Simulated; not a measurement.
# Th2Cl8, PBE: a self-consistent calculation at fixed positions

Program: an electronic-structure code (development build), plane waves with its own PAW datasets. The cell is a known structure type with other elements put in, at an estimated volume. It was generated, and needn't be a real material.

## Input

Lengths are in Å, energies in eV and positions fractional. Keys for the starting density, mixing and convergence are left out.

```yaml
crystal:
  lattice:
    - [-4.282701, 4.282701, 3.818514]
    - [4.282701, -4.282701, 3.818514]
    - [4.282701, 4.282701, -3.818514]
  atoms:
    - { symbol: Th, position: [0.125, 0.875, 0.25] }
    - { symbol: Th, position: [0.875, 0.125, 0.75] }
    - { symbol: Cl, position: [0.357, 0.796, 0.561] }
    - { symbol: Cl, position: [0.796, 0.735, 0.439] }
    - { symbol: Cl, position: [0.735, 0.796, 0.939] }
    - { symbol: Cl, position: [0.796, 0.357, 0.061] }
    - { symbol: Cl, position: [0.643, 0.204, 0.439] }
    - { symbol: Cl, position: [0.204, 0.643, 0.939] }
    - { symbol: Cl, position: [0.265, 0.204, 0.061] }
    - { symbol: Cl, position: [0.204, 0.265, 0.561] }
kpoints:
  mp_grid: { grid: [3, 3, 3], shift: [0.5, 0.5, 0.5] }
magnetization:
  spin_polarized: false
scf:
  occupations: { method: fermi_dirac }
  lower_state_search: "off"
hamiltonian:
  pseudopotentials: { kind: paw }
  xc: pbe
total_charge: 2
basis:
  ecutwfc: 420
```

## Result

- Free energy: -35131.6761 eV per cell, -3513.1676 eV per atom (its zero depends on the PAW datasets)
- Energy extrapolated to zero smearing: -35131.4669 eV per cell
- Valence electrons: 78
- k-points at the start of the run: 6
- Spin: not polarised

Electrons near each atom are the smooth valence density's integral over a sphere (radii in Å: Th 1.40, Cl 1.28). The spheres may overlap, only waves up to 11 Å⁻¹ are summed, and the values aren't ionic charges.

| Atom | Electrons |
|---|---|
| Th 1 | 8.33 |
| Th 2 | 8.33 |
| Cl 3 | 6.10 |
| Cl 4 | 6.10 |
| Cl 5 | 6.10 |
| Cl 6 | 6.10 |
| Cl 7 | 6.10 |
| Cl 8 | 6.10 |
| Cl 9 | 6.10 |
| Cl 10 | 6.10 |

Long-wave Fourier components of the smooth valence density, as its integral over the cell times exp(-iG·r), in electrons:

| h k l | d, Å | Re | Im |
|---|---|---|---|
| 0 1 0 | 5.700 | 9.85 | 0.00 |
| 0 1 -1 | 5.700 | -9.85 | 0.00 |
| 1 0 0 | 5.700 | 9.85 | 0.00 |
| 1 0 -1 | 5.700 | 9.85 | 0.00 |
| 1 -1 -1 | 4.283 | 18.0 | 0.00 |
| 1 -1 1 | 4.283 | -18.0 | 0.00 |
| 2 -1 0 | 3.424 | 2.45 | 0.00 |
| 2 -1 -1 | 3.424 | -2.45 | 0.00 |
| 0 1 1 | 3.424 | -2.45 | 0.00 |
| 0 1 -2 | 3.424 | 2.45 | 0.00 |
| 1 0 1 | 3.424 | 2.45 | 0.00 |
| 1 0 -2 | 3.424 | 2.45 | 0.00 |
| 1 -2 0 | 3.424 | 2.45 | 0.00 |
| 1 -2 1 | 3.424 | 2.45 | 0.00 |

This state isn't known to be the ground state.
